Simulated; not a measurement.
# Rb2Pt4Br6, a composed functional: a self-consistent calculation at fixed positions

Program: an electronic-structure code (development build), plane waves with its own PAW datasets. The cell is a known structure type with other elements put in, at an estimated volume. It was generated, and needn't be a real material.

## Input

Lengths are in Å, energies in eV and positions fractional. Keys for the starting density, mixing and convergence are left out.

```yaml
crystal:
  lattice:
    - [5.01561, 6.273959, 0.0]
    - [5.01561, -6.273959, 0.0]
    - [0.0, 0.0, -5.907423]
  atoms:
    - { symbol: Rb, position: [0.678, 0.322, 0.75] }
    - { symbol: Rb, position: [0.322, 0.678, 0.25] }
    - { symbol: Pt, position: [0.844, 0.844, 0.0] }
    - { symbol: Pt, position: [0.156, 0.156, 0.5] }
    - { symbol: Pt, position: [0.156, 0.156, 0.0] }
    - { symbol: Pt, position: [0.844, 0.844, 0.5] }
    - { symbol: Br, position: [0.1181, 0.8819, 0.75] }
    - { symbol: Br, position: [0.8819, 0.1181, 0.25] }
    - { symbol: Br, position: [0.596, 0.8332, 0.75] }
    - { symbol: Br, position: [0.404, 0.1668, 0.25] }
    - { symbol: Br, position: [0.8332, 0.596, 0.25] }
    - { symbol: Br, position: [0.1668, 0.404, 0.75] }
kpoints:
  mp_grid: { grid: [3, 3, 3], shift: [0.5, 0.5, 0.5] }
magnetization:
  spin_polarized: false
scf:
  occupations: { method: fermi_dirac }
  lower_state_search: "off"
hamiltonian:
  pseudopotentials: { kind: paw }
  xc: { exchange: rpw86, correlation: none }
basis:
  ecutwfc: 420
```

## Result

- Free energy: -73018.4944 eV per cell, -6084.8745 eV per atom (its zero depends on the PAW datasets)
- Energy extrapolated to zero smearing: -73018.2099 eV per cell
- Valence electrons: 132
- k-points at the start of the run: 8
- Spin: not polarised

Electrons near each atom are the smooth valence density's integral over a sphere (radii in Å: Rb 1.40, Pt 1.40, Br 1.40). The spheres may overlap, only waves up to 11 Å⁻¹ are summed, and the values aren't ionic charges.

| Atom | Electrons |
|---|---|
| Rb 1 | 7.39 |
| Rb 2 | 7.39 |
| Pt 3 | 16.96 |
| Pt 4 | 16.96 |
| Pt 5 | 16.96 |
| Pt 6 | 16.96 |
| Br 7 | 6.17 |
| Br 8 | 6.17 |
| Br 9 | 6.19 |
| Br 10 | 6.19 |
| Br 11 | 6.19 |
| Br 12 | 6.19 |

Long-wave Fourier components of the smooth valence density, as its integral over the cell times exp(-iG·r), in electrons:

| h k l | d, Å | Re | Im |
|---|---|---|---|
| 0 1 0 | 7.835 | 35.2 | 0.00 |
| 1 0 0 | 7.835 | 35.2 | 0.00 |
| 1 -1 0 | 6.274 | 57.3 | 0.00 |
| 1 1 0 | 5.016 | -18.1 | 0.00 |
| 0 1 1 | 4.717 | 1.61 | 0.00 |
| 0 1 -1 | 4.717 | -1.61 | 0.00 |
| 1 0 1 | 4.717 | -1.61 | 0.00 |
| 1 0 -1 | 4.717 | 1.61 | 0.00 |
| 0 2 0 | 3.918 | -27.2 | 0.00 |
| 2 0 0 | 3.918 | -27.2 | 0.00 |
| 1 -2 0 | 3.861 | 36.9 | 0.00 |
| 2 -1 0 | 3.861 | 36.9 | 0.00 |
| 2 0 1 | 3.265 | 25.2 | 0.00 |
| 2 0 -1 | 3.265 | -25.2 | 0.00 |

This state isn't known to be the ground state.
